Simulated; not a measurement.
# CrCoFeSi, PBE: a self-consistent calculation at fixed positions

Program: an electronic-structure code (development build), plane waves with its own PAW datasets. The cell is a known structure type with other elements put in, at an estimated volume. It was generated, and needn't be a real material.

## Input

Lengths are in Å, energies in eV and positions fractional. Keys for the starting density, mixing and convergence are left out.

```yaml
crystal:
  lattice:
    - [3.70041792, 0.0, 0.0]
    - [0.0, 3.70041792, 0.0]
    - [0.0, 0.0, 3.70041792]
  atoms:
    - { symbol: Cr, position: [0.0, 0.0, 0.0], spin: 2.99, spin_axis: [0.0, 0.0, 1.0] }
    - { symbol: Co, position: [0.0, 0.5, 0.5], spin: 2.99, spin_axis: [0.69063, 0.0, 0.72321] }
    - { symbol: Fe, position: [0.5, 0.0, 0.5], spin: 3.99, spin_axis: [0.99894, 0.0, 0.04607] }
    - { symbol: Si, position: [0.5, 0.5, 0.0] }
kpoints:
  mp_grid: { grid: [5, 5, 5], shift: [0.0, 0.0, 0.0] }
magnetization:
  noncollinear: true
  spin_orbit: false
scf:
  occupations: { method: fermi_dirac }
hamiltonian:
  pseudopotentials: { kind: paw }
  xc: pbe
basis:
  ecutwfc: 420
```

## Result

The moments were held by a constraint that the input above leaves out: spin_locking {"lock_directions": true}.

- Free energy: -13620.6113 eV per cell, -3405.1528 eV per atom (its zero depends on the PAW datasets)
- Energy extrapolated to zero smearing: -13620.5337 eV per cell
- Valence electrons: 51
- k-points at the start of the run: 27
- Spin: spinor wavefunctions
- Total spin moment of the cell: about (2.6, 0.0, 2.8) μB

Electrons near each atom are the smooth valence density's integral over a sphere (radii in Å: Cr 1.40, Co 1.39, Fe 1.40, Si 1.40). The spheres may overlap, only waves up to 11 Å⁻¹ are summed, and the values aren't ionic charges. The spin moments are the program's own, under a smooth weight round each atom that overlaps its neighbours', so an atom can show some of a neighbour's spin and they needn't add up to the total.

| Atom | Electrons | Spin moment (x, y, z), μB |
|---|---|---|
| Cr 1 | 13.54 | 0.01, 0.00, 1.94 |
| Co 2 | 16.83 | 0.49, 0.00, 0.53 |
| Fe 3 | 15.78 | 2.08, 0.00, 0.13 |
| Si 4 | 3.57 | -0.01, 0.00, -0.01 |

Long-wave Fourier components of the smooth valence density, as the integral over the cell of the density times exp(-iG·r), in electrons:

| h k l | d, Å | Re | Im |
|---|---|---|---|
| 0 0 1 | 3.700 | -14.2 | 0.00 |
| 0 1 0 | 3.700 | 7.75 | 0.00 |
| 1 0 0 | 3.700 | 10.1 | 0.00 |
| 0 1 1 | 2.617 | 9.00 | 0.00 |
| 0 1 -1 | 2.617 | 9.00 | 0.00 |
| 1 0 1 | 2.617 | 6.61 | 0.00 |
| 1 0 -1 | 2.617 | 6.61 | 0.00 |
| 1 1 0 | 2.617 | -13.0 | 0.00 |
| 1 -1 0 | 2.617 | -13.0 | 0.00 |
| 1 1 1 | 2.136 | 26.1 | 0.00 |
| 1 1 -1 | 2.136 | 26.1 | 0.00 |
| 1 -1 1 | 2.136 | 26.1 | 0.00 |
| 1 -1 -1 | 2.136 | 26.1 | 0.00 |
| 0 0 2 | 1.850 | 22.5 | 0.00 |
